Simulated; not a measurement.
# SeO2Gd2, a composed functional: a self-consistent calculation at fixed positions

Program: an electronic-structure code (development build), plane waves with its own PAW datasets. The cell is strained, with displaced atoms. It was generated, and needn't be a real material.

## Input

Lengths are in Å, energies in eV and positions fractional. Keys for the starting density, mixing and convergence are left out.

```yaml
crystal:
  lattice:
    - [3.846209, 0.030935, -0.001961]
    - [-1.896314, 3.33707, -0.005675]
    - [-0.00347, -0.0136, 6.86611]
  atoms:
    - { symbol: Se, position: [0.013332, 0.997136, 0.998077] }
    - { symbol: O, position: [0.336175, 0.670843, 0.609674] }
    - { symbol: O, position: [0.650075, 0.325712, 0.385006] }
    - { symbol: Gd, position: [0.28217, 0.689015, 0.2876] }
    - { symbol: Gd, position: [0.66559, 0.316646, 0.712748] }
kpoints:
  mp_grid: { grid: [5, 5, 3], shift: [0.0, 0.0, 0.0] }
magnetization:
  spin_polarized: false
scf:
  occupations: { method: fermi_dirac }
  lower_state_search: "off"
hamiltonian:
  pseudopotentials: { kind: paw }
  xc: { exchange: { rpbe: 0.86, rpw86: 0.14 }, correlation: lyp }
basis:
  ecutwfc: 420
```

## Result

- Free energy: -25300.1524 eV per cell, -5060.0305 eV per atom (its zero depends on the PAW datasets)
- Energy extrapolated to zero smearing: -25299.8214 eV per cell
- Valence electrons: 64
- k-points at the start of the run: 38
- Spin: not polarised

Electrons near each atom are the smooth valence density's integral over a sphere (radii in Å: Se 1.40, O 0.95, Gd 1.40). The spheres may overlap, only waves up to 11 Å⁻¹ are summed, and the values aren't ionic charges.

| Atom | Electrons |
|---|---|
| Se 1 | 15.23 |
| O 2 | 5.71 |
| O 3 | 5.72 |
| Gd 4 | 15.97 |
| Gd 5 | 15.91 |

Long-wave Fourier components of the smooth valence density, as its integral over the cell times exp(-iG·r), in electrons:

| h k l | d, Å | Re | Im |
|---|---|---|---|
| 0 0 1 | 6.866 | -1.32 | 0.04 |
| 0 0 2 | 3.433 | -7.34 | 0.38 |
| 1 0 0 | 3.359 | -1.84 | -2.57 |
| 0 1 0 | 3.352 | -1.83 | 0.32 |
| 1 -1 0 | 3.313 | -9.21 | -4.30 |
| 1 0 -1 | 3.021 | 30.6 | 2.35 |
| 0 1 -1 | 3.017 | 2.60 | 0.30 |
| 1 0 1 | 3.014 | 2.64 | -3.10 |
| 0 1 1 | 3.008 | 29.8 | -0.10 |
| 1 -1 1 | 2.985 | 26.4 | 2.09 |
| 1 -1 -1 | 2.983 | 8.97 | -3.06 |
| 1 0 -2 | 2.404 | 13.1 | -1.23 |
| 0 1 -2 | 2.403 | 14.9 | -0.09 |
| 1 0 2 | 2.398 | 14.6 | 0.91 |

This state isn't known to be the ground state.
